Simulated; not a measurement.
# Au4Sb8, r2SCAN: a self-consistent calculation at fixed positions

Program: an electronic-structure code (development build), plane waves with its own PAW datasets. The cell matches entry 9014306 of the Crystallography Open Database, at 0.988 times its volume per atom.

## Input

Lengths are in Å, energies in eV and positions fractional. Keys for the starting density, mixing and convergence are left out.

```yaml
crystal:
  lattice:
    - [6.6311588, 0.0, 0.0]
    - [0.0, 6.6311588, 0.0]
    - [0.0, 0.0, 6.6311588]
  atoms:
    - { symbol: Au, position: [0.0, 0.0, 0.0] }
    - { symbol: Au, position: [0.5, 0.0, 0.5] }
    - { symbol: Au, position: [0.5, 0.5, 0.0] }
    - { symbol: Au, position: [0.0, 0.5, 0.5] }
    - { symbol: Sb, position: [0.376, 0.376, 0.376] }
    - { symbol: Sb, position: [0.124, 0.624, 0.876] }
    - { symbol: Sb, position: [0.876, 0.124, 0.624] }
    - { symbol: Sb, position: [0.624, 0.876, 0.124] }
    - { symbol: Sb, position: [0.624, 0.624, 0.624] }
    - { symbol: Sb, position: [0.876, 0.376, 0.124] }
    - { symbol: Sb, position: [0.124, 0.876, 0.376] }
    - { symbol: Sb, position: [0.376, 0.124, 0.876] }
kpoints:
  mp_grid: { grid: [3, 3, 3], shift: [0.0, 0.0, 0.0] }
magnetization:
  spin_polarized: false
scf:
  occupations: { method: fermi_dirac }
  lower_state_search: "off"
hamiltonian:
  pseudopotentials: { kind: paw }
  xc: r2scan
basis:
  ecutwfc: 500
```

## Result

- Free energy: -104647.5554 eV per cell, -8720.6296 eV per atom (its zero depends on the PAW datasets)
- Energy extrapolated to zero smearing: -104647.4893 eV per cell
- Valence electrons: 196
- k-points at the start of the run: 4
- Spin: not polarised

Electrons near each atom are the smooth valence density's integral over a sphere (radii in Å: Au 1.40, Sb 1.40). The spheres may overlap, only waves up to 11 Å⁻¹ are summed, and the values aren't ionic charges.

| Atom | Electrons |
|---|---|
| Au 1 | 18.02 |
| Au 2 | 18.02 |
| Au 3 | 18.02 |
| Au 4 | 18.02 |
| Sb 5 | 13.11 |
| Sb 6 | 13.11 |
| Sb 7 | 13.11 |
| Sb 8 | 13.11 |
| Sb 9 | 13.11 |
| Sb 10 | 13.11 |
| Sb 11 | 13.11 |
| Sb 12 | 13.11 |

Long-wave Fourier components of the smooth valence density, as its integral over the cell times exp(-iG·r), in electrons:

| h k l | d, Å | Re | Im |
|---|---|---|---|
| 1 1 1 | 3.829 | 25.5 | 0.00 |
| 1 1 -1 | 3.829 | 25.5 | 0.00 |
| 1 -1 1 | 3.829 | 25.5 | 0.00 |
| 1 -1 -1 | 3.829 | 25.5 | 0.00 |
| 0 0 2 | 3.316 | 51.8 | 0.00 |
| 0 2 0 | 3.316 | 51.8 | 0.00 |
| 2 0 0 | 3.316 | 51.8 | 0.00 |
| 0 2 1 | 2.966 | 49.3 | 0.00 |
| 0 2 -1 | 2.966 | -49.3 | 0.00 |
| 1 0 2 | 2.966 | 49.3 | 0.00 |
| 1 0 -2 | 2.966 | -49.3 | 0.00 |
| 2 1 0 | 2.966 | 49.3 | 0.00 |
| 2 -1 0 | 2.966 | -49.3 | 0.00 |
| 1 1 2 | 2.707 | -32.3 | 0.00 |

This state isn't known to be the ground state.
